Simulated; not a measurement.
# Rb4Li2P4, a composed functional: a self-consistent calculation at fixed positions

Program: an electronic-structure code (development build), plane waves with its own PAW datasets. The cell is a known structure type with other elements put in, then strained and with its atoms displaced. It was generated, and needn't be a real material.

## Input

Lengths are in Å, energies in eV and positions fractional. Keys for the starting density, mixing and convergence are left out.

```yaml
crystal:
  lattice:
    - [0.053463, -0.102025, 6.12616]
    - [6.858182, -3.786867, 3.185464]
    - [6.793383, 3.765405, -3.063568]
  atoms:
    - { symbol: Rb, position: [0.324524, 0.0191, 0.678625] }
    - { symbol: Rb, position: [0.668937, 0.984972, 0.315729] }
    - { symbol: Rb, position: [0.151899, 0.697798, 0.013458] }
    - { symbol: Rb, position: [0.836263, 0.319912, 0.983749] }
    - { symbol: Li, position: [0.261106, 0.490725, 0.506521] }
    - { symbol: Li, position: [0.75612, 0.503425, 0.499914] }
    - { symbol: P, position: [0.351666, 0.73507, 0.435462] }
    - { symbol: P, position: [0.651172, 0.258719, 0.570132] }
    - { symbol: P, position: [0.149498, 0.432772, 0.746556] }
    - { symbol: P, position: [0.841379, 0.559736, 0.26404] }
kpoints:
  mp_grid: { grid: [4, 3, 3], shift: [0.5, 0.0, 0.5] }
magnetization:
  spin_polarized: false
scf:
  occupations: { method: fermi_dirac }
  lower_state_search: "off"
hamiltonian:
  pseudopotentials: { kind: paw }
  xc: { exchange: { rpbe: 0.71, pbe: 0.29 }, correlation: pbe }
basis:
  ecutwfc: 420
```

## Result

- Free energy: -16529.7573 eV per cell, -1652.9757 eV per atom (its zero depends on the PAW datasets)
- Energy extrapolated to zero smearing: -16529.5814 eV per cell
- Valence electrons: 62
- k-points at the start of the run: 18
- Spin: not polarised

Electrons near each atom are the smooth valence density's integral over a sphere (radii in Å: Rb 1.40, Li 1.40, P 1.39). The spheres may overlap, only waves up to 11 Å⁻¹ are summed, and the values aren't ionic charges.

| Atom | Electrons |
|---|---|
| Rb 1 | 7.47 |
| Rb 2 | 7.47 |
| Rb 3 | 7.47 |
| Rb 4 | 7.47 |
| Li 5 | 3.52 |
| Li 6 | 3.63 |
| P 7 | 4.17 |
| P 8 | 4.18 |
| P 9 | 4.17 |
| P 10 | 4.18 |

Long-wave Fourier components of the smooth valence density, as its integral over the cell times exp(-iG·r), in electrons:

| h k l | d, Å | Re | Im |
|---|---|---|---|
| 0 1 1 | 6.825 | 4.21 | 0.14 |
| 0 1 0 | 6.545 | -4.59 | -0.18 |
| 0 0 1 | 6.530 | -4.93 | 0.28 |
| 1 1 0 | 5.624 | 0.08 | -0.47 |
| 1 0 -1 | 5.550 | 0.31 | -0.14 |
| 1 1 -1 | 4.808 | 0.06 | 0.13 |
| 1 0 0 | 4.655 | 0.75 | 0.29 |
| 1 2 0 | 3.960 | -9.34 | 1.33 |
| 1 0 -2 | 3.902 | 10.1 | -0.41 |
| 0 2 1 | 3.887 | -14.4 | 0.87 |
| 0 1 2 | 3.878 | -13.8 | -0.15 |
| 1 1 1 | 3.867 | 9.47 | 0.21 |
| 1 -1 -1 | 3.825 | -10.0 | -0.80 |
| 0 1 -1 | 3.724 | -9.74 | 0.46 |

This state isn't known to be the ground state.
